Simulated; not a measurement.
# Si4Al2, a composed functional: a self-consistent calculation at fixed positions

Program: an electronic-structure code (development build), plane waves with its own PAW datasets. The cell is a known structure type with other elements put in, at an estimated volume. It was generated, and needn't be a real material.

## Input

Lengths are in Å, energies in eV and positions fractional. Keys for the starting density, mixing and convergence are left out.

```yaml
crystal:
  lattice:
    - [3.577874, 0.0, 0.0]
    - [1.788937, -7.09826, 0.0]
    - [0.0, 0.0, -3.547668]
  atoms:
    - { symbol: Si, position: [0.441, 0.118, 0.75] }
    - { symbol: Si, position: [0.559, 0.882, 0.25] }
    - { symbol: Al, position: [0.106, 0.788, 0.75] }
    - { symbol: Al, position: [0.894, 0.212, 0.25] }
    - { symbol: Si, position: [0.75, 0.5, 0.75] }
    - { symbol: Si, position: [0.25, 0.5, 0.25] }
kpoints:
  mp_grid: { grid: [5, 3, 5], shift: [0.5, 0.5, 0.0] }
magnetization:
  spin_polarized: false
scf:
  occupations: { method: fermi_dirac }
  lower_state_search: "off"
hamiltonian:
  pseudopotentials: { kind: paw }
  xc: { exchange: r2scan, correlation: pbe }
basis:
  ecutwfc: 500
```

## Result

- Free energy: -3634.2975 eV per cell, -605.7163 eV per atom (its zero depends on the PAW datasets)
- Energy extrapolated to zero smearing: -3634.2698 eV per cell
- Valence electrons: 22
- k-points at the start of the run: 24
- Spin: not polarised

Electrons near each atom are the smooth valence density's integral over a sphere (radii in Å: Si 1.40, Al 1.40). The spheres may overlap, only waves up to 11 Å⁻¹ are summed, and the values aren't ionic charges.

| Atom | Electrons |
|---|---|
| Si 1 | 3.53 |
| Si 2 | 3.53 |
| Al 3 | 2.23 |
| Al 4 | 2.23 |
| Si 5 | 3.52 |
| Si 6 | 3.52 |

Long-wave Fourier components of the smooth valence density, as its integral over the cell times exp(-iG·r), in electrons:

| h k l | d, Å | Re | Im |
|---|---|---|---|
| 0 1 0 | 7.098 | -0.62 | 0.00 |
| 0 2 0 | 3.549 | 1.88 | 0.00 |
| 1 0 0 | 3.469 | -1.58 | 0.00 |
| 1 1 0 | 3.469 | -1.60 | 0.00 |
| 0 1 1 | 3.173 | 0.50 | 0.00 |
| 0 1 -1 | 3.173 | -0.50 | 0.00 |
| 1 2 0 | 2.854 | -1.18 | 0.00 |
| 1 -1 0 | 2.854 | -1.19 | 0.00 |
| 0 2 1 | 2.509 | 1.02 | 0.00 |
| 0 2 -1 | 2.509 | -1.02 | 0.00 |
| 1 0 1 | 2.480 | -0.54 | 0.00 |
| 1 0 -1 | 2.480 | 0.54 | 0.00 |
| 1 1 1 | 2.480 | 0.53 | 0.00 |
| 1 1 -1 | 2.480 | -0.53 | 0.00 |

This state isn't known to be the ground state.
